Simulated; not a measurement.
# V2F4, PBE +U: a self-consistent calculation at fixed positions

Program: an electronic-structure code (development build), plane waves with its own PAW datasets. The cell is a known structure type with other elements put in, at an estimated volume. It was generated, and needn't be a real material.

## Input

Lengths are in Å, energies in eV and positions fractional. Keys for the starting density, mixing and convergence are left out.

```yaml
crystal:
  lattice:
    - [4.99460949, 0.0, 0.0]
    - [0.0, 4.99460949, 0.0]
    - [0.0, 0.0, 3.28321493]
  atoms:
    - { symbol: V, position: [0.0, 0.0, 0.0], spin: 3.0 }
    - { symbol: V, position: [0.5, 0.5, 0.5], spin: 3.0 }
    - { symbol: F, position: [0.304, 0.304, 0.0] }
    - { symbol: F, position: [0.696, 0.696, 0.0] }
    - { symbol: F, position: [0.804, 0.196, 0.5] }
    - { symbol: F, position: [0.196, 0.804, 0.5] }
kpoints:
  mp_grid: { grid: [4, 4, 6], shift: [0.5, 0.5, 0.0] }
magnetization:
  spin_polarized: true
scf:
  occupations: { method: fermi_dirac }
  lower_state_search: full
hamiltonian:
  pseudopotentials: { kind: paw }
  xc: pbe
  hubbard:
    projectors: all-electron-ortho-atomic
    sites: [{ species: V, l: d, u_eff: 5.94 }]
basis:
  ecutwfc: 420
```

## Result

- Free energy: -9059.2346 eV per cell, -1509.8724 eV per atom (its zero depends on the PAW datasets)
- Energy extrapolated to zero smearing: -9059.2346 eV per cell
- Valence electrons: 54
- k-points at the start of the run: 48 (the crystal's symmetry wasn't imposed)
- Spin: collinear
- Total spin moment of the cell: about 0.0 μB

Electrons near each atom are the smooth valence density's integral over a sphere (radii in Å: V 1.40, F 0.96). The spheres may overlap, only waves up to 11 Å⁻¹ are summed, and the values aren't ionic charges. The spin moments are the program's own, from other spheres that don't overlap.

| Atom | Electrons | Spin moment, μB |
|---|---|---|
| V 1 | 11.92 | -2.34 |
| V 2 | 11.92 | 2.34 |
| F 3 | 6.75 | 0.00 |
| F 4 | 6.75 | 0.00 |
| F 5 | 6.75 | 0.00 |
| F 6 | 6.75 | 0.00 |

Long-wave Fourier components of the smooth valence density, as its integral over the cell times exp(-iG·r), in electrons:

| h k l | d, Å | Re | Im |
|---|---|---|---|
| 1 1 0 | 3.532 | 20.9 | 0.00 |
| 1 -1 0 | 3.532 | 20.9 | 0.00 |
| 0 1 1 | 2.744 | 8.71 | 0.00 |
| 0 1 -1 | 2.744 | 8.71 | 0.00 |
| 1 0 1 | 2.744 | 8.71 | 0.00 |
| 1 0 -1 | 2.744 | 8.71 | 0.00 |
| 0 2 0 | 2.497 | -0.63 | 0.00 |
| 2 0 0 | 2.497 | -0.63 | 0.00 |
| 1 1 1 | 2.405 | -16.9 | 0.00 |
| 1 1 -1 | 2.405 | -16.9 | 0.00 |
| 1 -1 1 | 2.405 | 16.9 | 0.00 |
| 1 -1 -1 | 2.405 | 16.9 | 0.00 |
| 1 2 0 | 2.234 | 10.6 | 0.00 |
| 1 -2 0 | 2.234 | -10.6 | 0.00 |

This state isn't known to be the ground state.
